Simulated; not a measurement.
# Sn2P2Zn2, PBEsol: a self-consistent calculation at fixed positions

Program: an electronic-structure code (development build), plane waves with its own PAW datasets. The cell is a known structure type with other elements put in, at an estimated volume, with no exact symmetry. It was generated, and needn't be a real material.

## Input

Lengths are in Å, energies in eV and positions fractional. Keys for the starting density, mixing and convergence are left out.

```yaml
crystal:
  lattice:
    - [2.12302692, 3.58631658, -0.04249508]
    - [-2.15008923, 3.60194117, -0.01035878]
    - [-0.0673166, -0.06392095, 8.7993826]
  atoms:
    - { symbol: Sn, position: [0.344379, 0.341324, 0.258729] }
    - { symbol: Sn, position: [0.621771, 0.706486, 0.750948] }
    - { symbol: P, position: [0.018305, 0.98083, 0.999393] }
    - { symbol: P, position: [0.010207, 0.008302, 0.496292] }
    - { symbol: Zn, position: [0.296561, 0.354224, 0.74873] }
    - { symbol: Zn, position: [0.641292, 0.713982, 0.255575] }
kpoints:
  mp_grid: { grid: [5, 5, 2], shift: [0.0, 0.5, 0.0] }
magnetization:
  spin_polarized: false
scf:
  occupations: { method: fermi_dirac, width: 0.0119 }
  lower_state_search: "off"
hamiltonian:
  pseudopotentials: { kind: paw }
  xc: pbesol
basis:
  ecutwfc: 420
```

## Result

- Free energy: -19936.8627 eV per cell, -3322.8104 eV per atom (its zero depends on the PAW datasets)
- Energy extrapolated to zero smearing: -19936.8617 eV per cell
- Valence electrons: 62
- k-points at the start of the run: 26
- Spin: not polarised

Electrons near each atom are the smooth valence density's integral over a sphere (radii in Å: Sn 1.40, P 1.39, Zn 1.40). The spheres may overlap, only waves up to 11 Å⁻¹ are summed, and the values aren't ionic charges.

| Atom | Electrons |
|---|---|
| Sn 1 | 12.36 |
| Sn 2 | 12.36 |
| P 3 | 3.93 |
| P 4 | 3.96 |
| Zn 5 | 11.47 |
| Zn 6 | 11.50 |

Long-wave Fourier components of the smooth valence density, as its integral over the cell times exp(-iG·r), in electrons:

| h k l | d, Å | Re | Im |
|---|---|---|---|
| 0 0 1 | 8.798 | -1.11 | -0.06 |
| 0 0 2 | 4.399 | -34.6 | 1.97 |
| 0 1 0 | 3.685 | -10.5 | 3.02 |
| 1 0 0 | 3.660 | -15.7 | -3.41 |
| 1 1 0 | 3.594 | -14.3 | 0.29 |
| 0 1 1 | 3.406 | 0.05 | -0.47 |
| 1 0 -1 | 3.405 | -1.45 | -1.42 |
| 0 1 -1 | 3.392 | 0.63 | 1.65 |
| 1 0 1 | 3.355 | 2.36 | 1.73 |
| 1 1 -1 | 3.344 | -1.27 | 0.44 |
| 1 1 1 | 3.310 | 2.02 | -0.53 |
| 0 0 3 | 2.933 | 2.25 | -0.25 |
| 1 0 -2 | 2.843 | 20.2 | 3.03 |
| 0 1 2 | 2.833 | 15.9 | -2.79 |

This state isn't known to be the ground state.
